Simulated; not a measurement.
# Ga3Ag3Ca3, a composed functional: a self-consistent calculation at fixed positions

Program: an electronic-structure code (development build), plane waves with its own PAW datasets. The cell is a known structure type with other elements put in, at an estimated volume. It was generated, and needn't be a real material.

## Input

Lengths are in Å, energies in eV and positions fractional. Keys for the starting density, mixing and convergence are left out.

```yaml
crystal:
  lattice:
    - [6.99395, 0.0, 0.0]
    - [-3.496975, 6.056939, 0.0]
    - [0.0, 0.0, 4.143754]
  atoms:
    - { symbol: Ga, position: [0.3333, 0.6667, 0.0] }
    - { symbol: Ga, position: [0.6667, 0.3333, 0.0] }
    - { symbol: Ag, position: [0.2505, 0.0, 0.0] }
    - { symbol: Ag, position: [0.7495, 0.7495, 0.0] }
    - { symbol: Ag, position: [0.0, 0.2505, 0.0] }
    - { symbol: Ca, position: [0.5871, 0.0, 0.5] }
    - { symbol: Ca, position: [0.4129, 0.4129, 0.5] }
    - { symbol: Ca, position: [0.0, 0.5871, 0.5] }
    - { symbol: Ga, position: [0.0, 0.0, 0.5] }
kpoints:
  mp_grid: { grid: [2, 2, 3], shift: [0, 0, 0] }
magnetization:
  spin_polarized: false
scf:
  occupations: { method: fermi_dirac }
hamiltonian:
  pseudopotentials: { kind: paw }
  xc: { exchange: pbesol, correlation: pbesol, exx: { coeff: 0.443 } }
basis:
  ecutwfc: 420
```

## Result

The hybrid ran on the mesh above. Its free energy and density were then corrected to a 3×3×4 mesh, by adding the change that a PBEsol run showed between the two meshes.

- Free energy: -39400.1029 eV per cell, -4377.7892 eV per atom (its zero depends on the PAW datasets)
- Valence electrons: 126
- k-points at the start of the run: 6
- Spin: not polarised

Electrons near each atom are the smooth valence density's integral over a sphere (radii in Å: Ga 1.40, Ag 1.40, Ca 1.40). The spheres may overlap, only waves up to 11 Å⁻¹ are summed, and the values aren't ionic charges.

| Atom | Electrons |
|---|---|
| Ga 1 | 12.10 |
| Ga 2 | 12.10 |
| Ag 3 | 18.28 |
| Ag 4 | 18.28 |
| Ag 5 | 18.28 |
| Ca 6 | 8.51 |
| Ca 7 | 8.51 |
| Ca 8 | 8.51 |
| Ga 9 | 12.09 |

Long-wave Fourier components of the smooth valence density, as the integral over the cell of the density times exp(-iG·r), in electrons:

| h k l | d, Å | Re | Im |
|---|---|---|---|
| 0 1 0 | 6.057 | 11.0 | 0.00 |
| 1 0 0 | 6.057 | 11.0 | 0.00 |
| 1 -1 0 | 6.057 | 11.0 | 0.00 |
| 0 0 1 | 4.144 | 34.9 | 0.00 |
| 1 1 0 | 3.497 | 7.67 | -16.0 |
| 1 -2 0 | 3.497 | 7.67 | -16.0 |
| 2 -1 0 | 3.497 | 7.67 | 16.0 |
| 0 1 1 | 3.420 | -1.35 | 0.00 |
| 0 1 -1 | 3.420 | -1.35 | 0.00 |
| 1 0 1 | 3.420 | -1.35 | 0.00 |
| 1 0 -1 | 3.420 | -1.35 | 0.00 |
| 1 -1 1 | 3.420 | -1.36 | 0.00 |
| 1 -1 -1 | 3.420 | -1.36 | 0.00 |
| 0 2 0 | 3.029 | -2.07 | 0.00 |

This state isn't known to be the ground state.
